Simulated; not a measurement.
# Rh6O8, LDA: a self-consistent calculation at fixed positions

Program: an electronic-structure code (development build), plane waves with its own PAW datasets. The cell is a known structure type with other elements put in, at an estimated volume. It was generated, and needn't be a real material.

## Input

Lengths are in Å, energies in eV and positions fractional. Keys for the starting density, mixing and convergence are left out.

```yaml
crystal:
  lattice:
    - [0.0, 0.0, 2.86178524]
    - [0.0, -9.62856369, 0.0]
    - [4.83199858, 0.0, 1.43089313]
  atoms:
    - { symbol: Rh, position: [0.625, 0.75, 0.75] }
    - { symbol: Rh, position: [0.375, 0.25, 0.25] }
    - { symbol: Rh, position: [0.865, 0.913, 0.27] }
    - { symbol: Rh, position: [0.135, 0.087, 0.73] }
    - { symbol: Rh, position: [0.865, 0.587, 0.27] }
    - { symbol: Rh, position: [0.135, 0.413, 0.73] }
    - { symbol: O, position: [0.995, 0.75, 0.01] }
    - { symbol: O, position: [0.005, 0.25, 0.99] }
    - { symbol: O, position: [0.786, 0.395, 0.428] }
    - { symbol: O, position: [0.214, 0.605, 0.572] }
    - { symbol: O, position: [0.786, 0.105, 0.428] }
    - { symbol: O, position: [0.214, 0.895, 0.572] }
    - { symbol: O, position: [0.5, 0.0, 0.0] }
    - { symbol: O, position: [0.5, 0.5, 0.0] }
kpoints:
  mp_grid: { grid: [7, 2, 4], shift: [0.5, 0.0, 0.0] }
magnetization:
  spin_polarized: false
scf:
  occupations: { method: fermi_dirac, width: 0.0798 }
  lower_state_search: "off"
hamiltonian:
  pseudopotentials: { kind: paw }
  xc: lda
basis:
  ecutwfc: 420
```

## Result

- Free energy: -42096.9400 eV per cell, -3006.9243 eV per atom (its zero depends on the PAW datasets)
- Energy extrapolated to zero smearing: -42096.8392 eV per cell
- Valence electrons: 150
- k-points at the start of the run: 30
- Spin: not polarised

Electrons near each atom are the smooth valence density's integral over a sphere (radii in Å: Rh 1.40, O 0.95). The spheres may overlap, only waves up to 11 Å⁻¹ are summed, and the values aren't ionic charges.

| Atom | Electrons |
|---|---|
| Rh 1 | 16.80 |
| Rh 2 | 16.80 |
| Rh 3 | 16.75 |
| Rh 4 | 16.75 |
| Rh 5 | 16.75 |
| Rh 6 | 16.75 |
| O 7 | 5.80 |
| O 8 | 5.80 |
| O 9 | 5.70 |
| O 10 | 5.70 |
| O 11 | 5.70 |
| O 12 | 5.70 |
| O 13 | 5.64 |
| O 14 | 5.64 |

Long-wave Fourier components of the smooth valence density, as its integral over the cell times exp(-iG·r), in electrons:

| h k l | d, Å | Re | Im |
|---|---|---|---|
| 0 0 1 | 4.832 | -4.78 | 0.00 |
| 0 2 0 | 4.814 | 3.09 | 0.00 |
| 0 1 1 | 4.319 | -4.04 | 0.00 |
| 0 1 -1 | 4.319 | 4.04 | 0.00 |
| 0 2 1 | 3.410 | -6.71 | 0.00 |
| 0 2 -1 | 3.410 | -6.71 | 0.00 |
| 1 0 0 | 2.744 | 15.5 | 0.00 |
| 1 0 1 | 2.744 | 15.5 | 0.00 |
| 0 3 1 | 2.674 | 49.9 | 0.00 |
| 0 3 -1 | 2.674 | -49.9 | 0.00 |
| 1 1 0 | 2.639 | -19.1 | 0.00 |
| 1 1 1 | 2.639 | 19.1 | 0.00 |
| 1 -1 0 | 2.639 | 19.1 | 0.00 |
| 1 -1 1 | 2.639 | -19.1 | 0.00 |

This state isn't known to be the ground state.
